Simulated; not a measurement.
# Ba2O6Ce2, BLYP: a self-consistent calculation at fixed positions

Program: an electronic-structure code (development build), plane waves with its own PAW datasets. The cell is disordered. It was generated, and needn't be a real material.

## Input

Lengths are in Å, energies in eV and positions fractional. Keys for the starting density, mixing and convergence are left out.

```yaml
crystal:
  lattice:
    - [5.660431, -0.572596, -0.465991]
    - [0.307868, 5.958626, 0.237649]
    - [1.022651, -0.861184, 5.671418]
  atoms:
    - { symbol: Ba, position: [0.928511, 0.696804, 0.995465] }
    - { symbol: Ba, position: [0.404163, 0.89576, 0.316384] }
    - { symbol: O, position: [0.048055, 0.66077, 0.518282] }
    - { symbol: O, position: [0.148122, 0.302674, 0.929296] }
    - { symbol: O, position: [0.16595, 0.452774, 0.651166] }
    - { symbol: O, position: [0.194773, 0.1666, 0.651559] }
    - { symbol: O, position: [0.992396, 0.938286, 0.633334] }
    - { symbol: O, position: [0.778243, 0.763783, 0.485528] }
    - { symbol: Ce, position: [0.922312, 0.237708, 0.327344] }
    - { symbol: Ce, position: [0.589548, 0.208103, 0.849476] }
kpoints:
  mp_grid: { grid: [3, 3, 3], shift: [0.5, 0.0, 0.5] }
magnetization:
  spin_polarized: false
scf:
  occupations: { method: fermi_dirac }
  lower_state_search: "off"
hamiltonian:
  pseudopotentials: { kind: paw }
  xc: blyp
basis:
  ecutwfc: 420
```

## Result

- Free energy: -28528.7139 eV per cell, -2852.8714 eV per atom (its zero depends on the PAW datasets)
- Energy extrapolated to zero smearing: -28528.3999 eV per cell
- Valence electrons: 80
- k-points at the start of the run: 14
- Spin: not polarised

Electrons near each atom are the smooth valence density's integral over a sphere (radii in Å: Ba 1.40, O 0.95, Ce 1.40). The spheres may overlap, only waves up to 11 Å⁻¹ are summed, and the values aren't ionic charges.

| Atom | Electrons |
|---|---|
| Ba 1 | 7.46 |
| Ba 2 | 7.49 |
| O 3 | 5.53 |
| O 4 | 5.53 |
| O 5 | 5.50 |
| O 6 | 5.54 |
| O 7 | 5.51 |
| O 8 | 5.51 |
| Ce 9 | 9.37 |
| Ce 10 | 9.36 |

Long-wave Fourier components of the smooth valence density, as its integral over the cell times exp(-iG·r), in electrons:

| h k l | d, Å | Re | Im |
|---|---|---|---|
| 0 1 0 | 5.936 | 4.72 | -5.88 |
| 0 0 1 | 5.766 | -10.9 | 8.63 |
| 1 0 0 | 5.669 | 20.6 | -2.40 |
| 0 1 -1 | 4.347 | -11.6 | -6.12 |
| 1 0 1 | 4.273 | -1.60 | 5.38 |
| 1 -1 0 | 4.188 | 0.03 | -0.47 |
| 1 1 0 | 4.017 | -13.2 | 5.98 |
| 0 1 1 | 3.953 | 3.71 | -11.0 |
| 1 0 -1 | 3.846 | -15.0 | -1.44 |
| 1 -1 1 | 3.648 | 2.22 | 5.80 |
| 1 1 1 | 3.312 | -12.9 | -2.26 |
| 1 1 -1 | 3.280 | 12.3 | 5.32 |
| 1 -1 -1 | 3.178 | -6.95 | -10.8 |
| 0 2 0 | 2.968 | -15.2 | -0.75 |

This state isn't known to be the ground state.
